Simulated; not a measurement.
# Cu4ReSi2S7, PBE +U: a self-consistent calculation at fixed positions

Program: an electronic-structure code (development build), plane waves with its own PAW datasets. The cell is a known structure type with other elements put in, at an estimated volume. It was generated, and needn't be a real material.

## Input

Lengths are in Å, energies in eV and positions fractional. Keys for the starting density, mixing and convergence are left out.

```yaml
crystal:
  lattice:
    - [0.0, 5.359748, 0.0]
    - [5.826317, -2.679874, 0.0]
    - [1.248752, 0.0, -8.141631]
  atoms:
    - { symbol: Cu, position: [0.716, 0.42, 0.8605] }
    - { symbol: Cu, position: [0.296, 0.58, 0.1395] }
    - { symbol: Re, position: [0.0, 0.0, 0.0] }
    - { symbol: Cu, position: [0.1599, 0.2818, 0.564] }
    - { symbol: Cu, position: [0.8781, 0.7182, 0.436] }
    - { symbol: Si, position: [0.4205, 0.851, 0.7157] }
    - { symbol: Si, position: [0.5695, 0.149, 0.2843] }
    - { symbol: S, position: [0.0621, 0.5722, 0.6503] }
    - { symbol: S, position: [0.4899, 0.4278, 0.3497] }
    - { symbol: S, position: [0.3257, 0.1254, 0.7826] }
    - { symbol: S, position: [0.2003, 0.8746, 0.2174] }
    - { symbol: S, position: [0.605, 0.724, 0.9107] }
    - { symbol: S, position: [0.881, 0.276, 0.0893] }
    - { symbol: S, position: [0.721, 0.0, 0.5] }
kpoints:
  mp_grid: { grid: [4, 3, 3], shift: [0.5, 0.0, 0.5] }
magnetization:
  spin_polarized: false
scf:
  occupations: { method: fermi_dirac }
  lower_state_search: "off"
hamiltonian:
  pseudopotentials: { kind: paw }
  xc: pbe
  hubbard:
    projectors: all-electron-ortho-atomic
    sites: [{ species: Cu, l: d, u_eff: 2.45 }]
total_charge: 2
basis:
  ecutwfc: 420
```

## Result

- Free energy: -44975.1832 eV per cell, -3212.5131 eV per atom (its zero depends on the PAW datasets)
- Energy extrapolated to zero smearing: -44975.1200 eV per cell
- Valence electrons: 139
- k-points at the start of the run: 18
- Spin: not polarised

Electrons near each atom are the smooth valence density's integral over a sphere (radii in Å: Cu 1.40, Re 1.40, Si 1.40, S 1.32). The spheres may overlap, only waves up to 11 Å⁻¹ are summed, and the values aren't ionic charges.

| Atom | Electrons |
|---|---|
| Cu 1 | 18.59 |
| Cu 2 | 18.59 |
| Re 3 | 13.66 |
| Cu 4 | 18.59 |
| Cu 5 | 18.59 |
| Si 6 | 3.89 |
| Si 7 | 3.89 |
| S 8 | 5.45 |
| S 9 | 5.45 |
| S 10 | 5.54 |
| S 11 | 5.54 |
| S 12 | 5.56 |
| S 13 | 5.56 |
| S 14 | 5.45 |

Eigenvalues of the Hubbard occupation matrices (for one spin):

- Cu 1 3d: 0.96 0.97 0.98 0.99 0.99
- Cu 2 3d: 0.96 0.97 0.98 0.99 0.99
- Cu 4 3d: 0.96 0.98 0.98 0.99 0.99
- Cu 5 3d: 0.96 0.98 0.98 0.99 0.99

Long-wave Fourier components of the smooth valence density, as its integral over the cell times exp(-iG·r), in electrons:

| h k l | d, Å | Re | Im |
|---|---|---|---|
| 0 0 1 | 8.142 | 1.52 | 0.00 |
| 0 1 0 | 5.759 | -20.7 | 0.00 |
| 0 1 1 | 5.079 | 18.9 | 0.00 |
| 1 0 0 | 4.859 | 18.4 | -2.46 |
| 1 -1 0 | 4.859 | 18.4 | -2.46 |
| 0 1 -1 | 4.398 | -21.9 | 0.00 |
| 1 0 1 | 4.295 | -24.0 | 2.40 |
| 1 -1 -1 | 4.295 | -24.0 | 2.40 |
| 0 0 2 | 4.071 | 21.6 | 0.00 |
| 1 0 -1 | 4.060 | -0.37 | 2.60 |
| 1 -1 1 | 4.060 | -0.37 | 2.60 |
| 0 1 2 | 3.591 | 1.74 | 0.00 |
| 1 0 2 | 3.224 | -21.5 | 1.14 |
| 1 -1 -2 | 3.224 | -21.5 | 1.14 |

This state isn't known to be the ground state.
